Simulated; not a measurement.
# CeHg, a composed functional: a self-consistent calculation at fixed positions

Program: an electronic-structure code (development build), plane waves with its own PAW datasets. The cell is strained, with displaced atoms. It was generated, and needn't be a real material.

## Input

Lengths are in Å, energies in eV and positions fractional. Keys for the starting density, mixing and convergence are left out.

```yaml
crystal:
  lattice:
    - [3.821761, -0.049185, -0.013429]
    - [-0.049185, 3.846786, 0.004998]
    - [-0.013429, 0.004998, 3.816177]
  atoms:
    - { symbol: Ce, position: [0.98224, 0.013306, 0.94984] }
    - { symbol: Hg, position: [0.514767, 0.480732, 0.426003] }
kpoints:
  mp_grid: { grid: [5, 5, 5], shift: [0.0, 0.0, 0.0] }
magnetization:
  spin_polarized: false
scf:
  occupations: { method: methfessel_paxton, width: 0.1486 }
  lower_state_search: "off"
hamiltonian:
  pseudopotentials: { kind: paw }
  xc: { exchange: { rpw86: 0.66, pbe: 0.34 }, correlation: lda }
basis:
  ecutwfc: 420
```

## Result

- Free energy: -20641.6615 eV per cell, -10320.8307 eV per atom (its zero depends on the PAW datasets)
- Energy extrapolated to zero smearing: -20641.6705 eV per cell
- Valence electrons: 32
- k-points at the start of the run: 63
- Spin: not polarised

Electrons near each atom are the smooth valence density's integral over a sphere (radii in Å: Ce 1.40, Hg 1.40). The spheres may overlap, only waves up to 11 Å⁻¹ are summed, and the values aren't ionic charges.

| Atom | Electrons |
|---|---|
| Ce 1 | 9.36 |
| Hg 2 | 18.74 |

Long-wave Fourier components of the smooth valence density, as its integral over the cell times exp(-iG·r), in electrons:

| h k l | d, Å | Re | Im |
|---|---|---|---|
| 0 1 0 | 3.846 | -8.36 | -2.35 |
| 1 0 0 | 3.821 | -8.42 | 2.10 |
| 0 0 1 | 3.816 | -7.18 | -4.68 |
| 1 -1 0 | 2.746 | 15.1 | -1.69 |
| 0 1 1 | 2.712 | 13.2 | 7.18 |
| 1 0 -1 | 2.709 | 13.4 | -6.80 |
| 0 1 -1 | 2.705 | 14.2 | -5.31 |
| 1 0 1 | 2.691 | 13.9 | 5.66 |
| 1 1 0 | 2.676 | 15.0 | 0.42 |
| 1 -1 -1 | 2.236 | -4.60 | 5.42 |
| 1 -1 1 | 2.222 | -6.59 | -1.04 |
| 1 1 -1 | 2.195 | -5.76 | 3.08 |
| 1 1 1 | 2.188 | -5.56 | -3.39 |
| 0 2 0 | 1.923 | 8.27 | 1.52 |

This state isn't known to be the ground state.
